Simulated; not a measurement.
# Ba2Co4O6, PBE: a self-consistent calculation at fixed positions

Program: an electronic-structure code (development build), plane waves with its own PAW datasets. The cell is a known structure type with other elements put in, at an estimated volume. It was generated, and needn't be a real material.

## Input

Lengths are in Å, energies in eV and positions fractional. Keys for the starting density, mixing and convergence are left out.

```yaml
crystal:
  lattice:
    - [0.0, 0.0, 3.48316754]
    - [0.0, -8.6000516, 0.0]
    - [5.37723836, 2.1500124, -1.74158427]
  atoms:
    - { symbol: Ba, position: [0.5, 0.0, 0.0] }
    - { symbol: Ba, position: [0.5, 0.5, 0.0] }
    - { symbol: Co, position: [0.1883, 0.34415, 0.3766] }
    - { symbol: Co, position: [0.1883, 0.84415, 0.3766] }
    - { symbol: Co, position: [0.8117, 0.15585, 0.6234] }
    - { symbol: Co, position: [0.8117, 0.65585, 0.6234] }
    - { symbol: O, position: [0.203, 0.1015, 0.406] }
    - { symbol: O, position: [0.203, 0.6015, 0.406] }
    - { symbol: O, position: [0.797, 0.3985, 0.594] }
    - { symbol: O, position: [0.797, 0.8985, 0.594] }
    - { symbol: O, position: [0.0, 0.25, 0.0] }
    - { symbol: O, position: [0.0, 0.75, 0.0] }
kpoints:
  mp_grid: { grid: [5, 3, 4], shift: [0.0, 0.5, 0.5] }
magnetization:
  spin_polarized: true
scf:
  occupations: { method: gaussian, width: 0.0212 }
hamiltonian:
  pseudopotentials: { kind: paw }
  xc: pbe
basis:
  ecutwfc: 420
```

## Result

- Free energy: -35808.5235 eV per cell, -2984.0436 eV per atom (its zero depends on the PAW datasets)
- Energy extrapolated to zero smearing: -35808.5235 eV per cell
- Valence electrons: 124
- k-points at the start of the run: 30 (the crystal's symmetry wasn't imposed)
- Spin: collinear
- Total spin moment of the cell: about 0.0 μB

Electrons near each atom are the smooth valence density's integral over a sphere (radii in Å: Ba 1.40, Co 1.39, O 0.95). The spheres may overlap, only waves up to 11 Å⁻¹ are summed, and the values aren't ionic charges. The spin moments are the program's own, from other spheres that don't overlap.

| Atom | Electrons | Spin moment, μB |
|---|---|---|
| Ba 1 | 7.44 | 0.00 |
| Ba 2 | 7.44 | 0.00 |
| Co 3 | 16.47 | -2.34 |
| Co 4 | 16.47 | 2.33 |
| Co 5 | 16.47 | -2.31 |
| Co 6 | 16.47 | 2.31 |
| O 7 | 5.63 | -0.14 |
| O 8 | 5.63 | 0.14 |
| O 9 | 5.63 | -0.17 |
| O 10 | 5.63 | 0.17 |
| O 11 | 5.65 | -0.20 |
| O 12 | 5.65 | 0.20 |

Long-wave Fourier components of the smooth valence density, as its integral over the cell times exp(-iG·r), in electrons:

| h k l | d, Å | Re | Im |
|---|---|---|---|
| 0 0 1 | 5.377 | -36.8 | 0.01 |
| 0 2 0 | 3.993 | -15.0 | -0.03 |
| 0 2 -1 | 3.993 | -15.0 | -0.03 |
| 1 0 -1 | 3.314 | 26.8 | -0.01 |
| 1 0 0 | 3.314 | 26.8 | 0.01 |
| 0 2 1 | 2.753 | 27.9 | 0.05 |
| 0 2 -2 | 2.753 | 27.9 | 0.05 |
| 1 2 -1 | 2.707 | -44.5 | -0.02 |
| 1 -2 0 | 2.707 | -44.5 | 0.02 |
| 0 0 2 | 2.689 | 21.1 | -0.01 |
| 1 0 -2 | 2.498 | -50.3 | 0.00 |
| 1 0 1 | 2.498 | -50.3 | 0.00 |
| 1 -2 -1 | 2.418 | 7.36 | -0.07 |
| 1 2 -2 | 2.418 | 7.37 | 0.07 |

This state isn't known to be the ground state.
